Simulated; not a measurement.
# K4Cl2, a composed functional: a self-consistent calculation at fixed positions

Program: an electronic-structure code (development build), plane waves with its own PAW datasets. The cell is a known structure type with other elements put in, at an estimated volume. It was generated, and needn't be a real material.

## Input

Lengths are in Å, energies in eV and positions fractional. Keys for the starting density, mixing and convergence are left out.

```yaml
crystal:
  lattice:
    - [3.384462, 5.856144, 0.0]
    - [3.384462, -5.856144, 0.0]
    - [0.0, 0.0, -7.138137]
  atoms:
    - { symbol: K, position: [0.6667, 0.3333, 0.75] }
    - { symbol: K, position: [0.3333, 0.6667, 0.25] }
    - { symbol: Cl, position: [0.3333, 0.6667, 0.75] }
    - { symbol: Cl, position: [0.6667, 0.3333, 0.25] }
    - { symbol: K, position: [0.0, 0.0, 0.0] }
    - { symbol: K, position: [0.0, 0.0, 0.5] }
kpoints:
  mp_grid: { grid: [3, 3, 3], shift: [0.0, 0.0, 0.0] }
magnetization:
  spin_polarized: false
scf:
  occupations: { method: methfessel_paxton, width: 0.0452 }
  lower_state_search: "off"
hamiltonian:
  pseudopotentials: { kind: paw }
  xc: { exchange: r2scan, correlation: pbe }
basis:
  ecutwfc: 500
```

## Result

- Free energy: -8343.3250 eV per cell, -1390.5542 eV per atom (its zero depends on the PAW datasets)
- Energy extrapolated to zero smearing: -8343.3252 eV per cell
- Valence electrons: 50
- k-points at the start of the run: 8
- Spin: not polarised

Electrons near each atom are the smooth valence density's integral over a sphere (radii in Å: K 1.40, Cl 1.28). The spheres may overlap, only waves up to 11 Å⁻¹ are summed, and the values aren't ionic charges.

| Atom | Electrons |
|---|---|
| K 1 | 7.79 |
| K 2 | 7.79 |
| Cl 3 | 6.18 |
| Cl 4 | 6.18 |
| K 5 | 7.83 |
| K 6 | 7.83 |

Long-wave Fourier components of the smooth valence density, as its integral over the cell times exp(-iG·r), in electrons:

| h k l | d, Å | Re | Im |
|---|---|---|---|
| 0 1 0 | 5.861 | 1.33 | 0.00 |
| 1 0 0 | 5.861 | 1.33 | 0.00 |
| 1 -1 0 | 5.856 | 1.32 | 0.00 |
| 0 1 1 | 4.529 | 2.01 | 0.00 |
| 0 1 -1 | 4.529 | -2.01 | 0.00 |
| 1 0 1 | 4.529 | -2.01 | 0.00 |
| 1 0 -1 | 4.529 | 2.01 | 0.00 |
| 1 -1 1 | 4.527 | 2.01 | 0.00 |
| 1 -1 -1 | 4.527 | -2.01 | 0.00 |
| 0 0 2 | 3.569 | -9.08 | 0.00 |
| 1 1 0 | 3.385 | 30.6 | 0.00 |
| 1 -2 0 | 3.382 | 30.6 | 0.00 |
| 2 -1 0 | 3.382 | 30.6 | 0.00 |
| 0 1 2 | 3.048 | 18.8 | 0.00 |

This state isn't known to be the ground state.
